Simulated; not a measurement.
# Mn4, PBE: a self-consistent calculation at fixed positions

Program: an electronic-structure code (development build), plane waves with its own PAW datasets. The cell is strained, with displaced atoms. It was generated, and needn't be a real material.

## Input

Lengths are in Å, energies in eV and positions fractional. Keys for the starting density, mixing and convergence are left out.

```yaml
crystal:
  lattice:
    - [-1.919268, 1.994796, 3.89661]
    - [1.973025, -1.967671, 3.909926]
    - [1.96055, 1.995637, 0.02022]
  atoms:
    - { symbol: Mn, position: [0.000468, 0.976388, 0.903003] }
    - { symbol: Mn, position: [0.982225, 0.555205, 0.428436] }
    - { symbol: Mn, position: [0.4817, 0.021462, 0.525667] }
    - { symbol: Mn, position: [0.562247, 0.516847, 0.023197] }
kpoints:
  mp_grid: { grid: [4, 4, 6], shift: [0.5, 0.0, 0.0] }
magnetization:
  spin_polarized: false
scf:
  occupations: { method: cold, width: 0.0226 }
  lower_state_search: "off"
hamiltonian:
  pseudopotentials: { kind: paw }
  xc: pbe
basis:
  ecutwfc: 420
```

## Result

- Free energy: -15591.7729 eV per cell, -3897.9432 eV per atom (its zero depends on the PAW datasets)
- Energy extrapolated to zero smearing: -15591.7728 eV per cell
- Valence electrons: 60
- k-points at the start of the run: 48
- Spin: not polarised

Electrons near each atom are the smooth valence density's integral over a sphere (radii in Å: Mn 1.40). The spheres may overlap, only waves up to 11 Å⁻¹ are summed, and the values aren't ionic charges.

| Atom | Electrons |
|---|---|
| Mn 1 | 14.38 |
| Mn 2 | 14.47 |
| Mn 3 | 14.29 |
| Mn 4 | 14.35 |

Long-wave Fourier components of the smooth valence density, as its integral over the cell times exp(-iG·r), in electrons:

| h k l | d, Å | Re | Im |
|---|---|---|---|
| 0 1 0 | 4.536 | 0.57 | 5.81 |
| 1 0 0 | 4.514 | 0.96 | 4.74 |
| 1 1 0 | 3.903 | -1.24 | -0.95 |
| 0 0 1 | 2.797 | -0.78 | 1.53 |
| 1 -1 0 | 2.777 | 0.82 | -11.1 |
| 1 0 1 | 2.402 | 1.03 | 4.42 |
| 0 1 -1 | 2.387 | -3.56 | -10.8 |
| 0 1 1 | 2.374 | -1.79 | 11.6 |
| 1 2 0 | 2.361 | -0.17 | 4.02 |
| 1 0 -1 | 2.353 | -1.17 | 2.34 |
| 2 1 0 | 2.352 | 3.16 | 9.87 |
| 1 1 1 | 2.289 | 29.4 | 0.99 |
| 0 2 0 | 2.268 | 30.6 | -6.89 |
| 1 1 -1 | 2.258 | 30.0 | -10.7 |

This state isn't known to be the ground state.
